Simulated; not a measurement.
# O8Ag4Al4, PBE: a self-consistent calculation at fixed positions

Program: an electronic-structure code (development build), plane waves with its own PAW datasets. The cell is strained, with displaced atoms. It was generated, and needn't be a real material.

## Input

Lengths are in Å, energies in eV and positions fractional. Keys for the starting density, mixing and convergence are left out.

```yaml
crystal:
  lattice:
    - [5.314502, 0.017122, -0.038268]
    - [0.022008, 6.950565, 0.071854]
    - [-0.037877, 0.055331, 5.376132]
  atoms:
    - { symbol: O, position: [0.143335, 0.679514, 0.422184] }
    - { symbol: O, position: [0.879047, 0.321152, 0.923028] }
    - { symbol: O, position: [0.363877, 0.180719, 0.939715] }
    - { symbol: O, position: [0.619092, 0.823643, 0.437433] }
    - { symbol: O, position: [0.033201, 0.071374, 0.313822] }
    - { symbol: O, position: [0.963781, 0.932588, 0.820799] }
    - { symbol: O, position: [0.443292, 0.572537, 0.837903] }
    - { symbol: O, position: [0.525947, 0.430975, 0.325514] }
    - { symbol: Ag, position: [0.061259, 0.622093, 0.98524] }
    - { symbol: Ag, position: [0.948162, 0.379573, 0.496469] }
    - { symbol: Ag, position: [0.44204, 0.118297, 0.500337] }
    - { symbol: Ag, position: [0.547802, 0.866392, 0.019875] }
    - { symbol: Al, position: [0.051936, 0.112578, 0.998677] }
    - { symbol: Al, position: [0.951611, 0.875931, 0.504627] }
    - { symbol: Al, position: [0.436326, 0.61005, 0.493787] }
    - { symbol: Al, position: [0.556365, 0.369085, 0.000916] }
kpoints:
  mp_grid: { grid: [4, 3, 4], shift: [0.5, 0.0, 0.5] }
magnetization:
  spin_polarized: false
scf:
  occupations: { method: fermi_dirac }
  lower_state_search: "off"
hamiltonian:
  pseudopotentials: { kind: paw }
  xc: pbe
basis:
  ecutwfc: 420
```

## Result

- Free energy: -37060.6244 eV per cell, -2316.2890 eV per atom (its zero depends on the PAW datasets)
- Energy extrapolated to zero smearing: -37060.6231 eV per cell
- Valence electrons: 136
- k-points at the start of the run: 24
- Spin: not polarised

Electrons near each atom are the smooth valence density's integral over a sphere (radii in Å: O 0.95, Ag 1.40, Al 1.40). The spheres may overlap, only waves up to 11 Å⁻¹ are summed, and the values aren't ionic charges.

| Atom | Electrons |
|---|---|
| O 1 | 5.85 |
| O 2 | 5.80 |
| O 3 | 5.83 |
| O 4 | 5.77 |
| O 5 | 5.84 |
| O 6 | 5.86 |
| O 7 | 5.80 |
| O 8 | 5.85 |
| Ag 9 | 18.01 |
| Ag 10 | 17.94 |
| Ag 11 | 17.95 |
| Ag 12 | 17.95 |
| Al 13 | 5.02 |
| Al 14 | 4.28 |
| Al 15 | 4.93 |
| Al 16 | 4.41 |

Long-wave Fourier components of the smooth valence density, as the integral over the cell of the density times exp(-iG·r), in electrons:

| h k l | d, Å | Re | Im |
|---|---|---|---|
| 0 1 0 | 6.949 | -0.61 | 1.14 |
| 0 0 1 | 5.375 | 0.48 | -1.29 |
| 1 0 0 | 5.314 | -0.26 | -3.92 |
| 0 1 1 | 4.295 | -0.74 | 24.4 |
| 1 1 0 | 4.235 | -24.6 | -1.32 |
| 0 1 -1 | 4.210 | -1.27 | 28.0 |
| 1 -1 0 | 4.208 | -26.1 | 2.80 |
| 1 0 -1 | 3.806 | -0.35 | -4.53 |
| 1 0 1 | 3.752 | 0.84 | 2.35 |
| 0 2 0 | 3.475 | 1.40 | -0.19 |
| 1 -1 -1 | 3.352 | 0.34 | 10.0 |
| 1 1 1 | 3.328 | -1.42 | 8.80 |
| 1 1 -1 | 3.325 | 4.83 | 7.57 |
| 1 -1 1 | 3.276 | 1.86 | 8.59 |

This state isn't known to be the ground state.
